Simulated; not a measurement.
# ZrB2, a composed functional: a self-consistent calculation at fixed positions

Program: an electronic-structure code (development build), plane waves with its own PAW datasets. The cell is a crystal's, with a point defect. It was generated, and needn't be a real material.

## Input

Lengths are in Å, energies in eV and positions fractional. Keys for the starting density, mixing and convergence are left out.

```yaml
crystal:
  lattice:
    - [3.035904, 0.00889, 0.001401]
    - [-1.510253, 2.665951, -0.005039]
    - [0.001553, -0.005551, 3.40597]
  atoms:
    - { symbol: Zr, position: [0.035735, 0.992493, 0.018669] }
    - { symbol: B, position: [0.32984, 0.681555, 0.54054] }
    - { symbol: B, position: [0.619914, 0.322886, 0.520332] }
kpoints:
  mp_grid: { grid: [7, 7, 5], shift: [0.0, 0.5, 0.5] }
magnetization:
  spin_polarized: false
scf:
  occupations: { method: fermi_dirac, width: 0.1364 }
  lower_state_search: "off"
hamiltonian:
  pseudopotentials: { kind: paw }
  xc:
    exchange: { pbe: { weight: 1.0, kappa: 0.773, mu: 0.1432 } }
    correlation: pbesol
basis:
  ecutwfc: 420
```

## Result

- Free energy: -4451.0673 eV per cell, -1483.6891 eV per atom (its zero depends on the PAW datasets)
- Energy extrapolated to zero smearing: -4451.0581 eV per cell
- Valence electrons: 18
- k-points at the start of the run: 123
- Spin: not polarised

Electrons near each atom are the smooth valence density's integral over a sphere (radii in Å: Zr 1.40, B 1.15). The spheres may overlap, only waves up to 11 Å⁻¹ are summed, and the values aren't ionic charges.

| Atom | Electrons |
|---|---|
| Zr 1 | 10.72 |
| B 2 | 3.51 |
| B 3 | 3.51 |

Long-wave Fourier components of the smooth valence density, as its integral over the cell times exp(-iG·r), in electrons:

| h k l | d, Å | Re | Im |
|---|---|---|---|
| 0 0 1 | 3.406 | 3.55 | -0.15 |
| 0 1 0 | 2.670 | 4.11 | 0.26 |
| 1 0 0 | 2.646 | 3.49 | -1.38 |
| 1 -1 0 | 2.633 | 3.81 | -1.55 |
| 0 1 -1 | 2.105 | 4.07 | 0.69 |
| 0 1 1 | 2.098 | 3.90 | -0.34 |
| 1 0 -1 | 2.090 | 4.11 | -0.09 |
| 1 0 1 | 2.089 | 4.13 | -1.16 |
| 1 -1 1 | 2.085 | 3.65 | -1.29 |
| 1 -1 -1 | 2.080 | 3.95 | -0.26 |
| 0 0 2 | 1.703 | 2.49 | -0.68 |
| 1 1 0 | 1.540 | 1.68 | -0.23 |
| 1 -2 0 | 1.532 | 1.56 | -0.44 |
| 2 -1 0 | 1.518 | 1.40 | -0.62 |

This state isn't known to be the ground state.
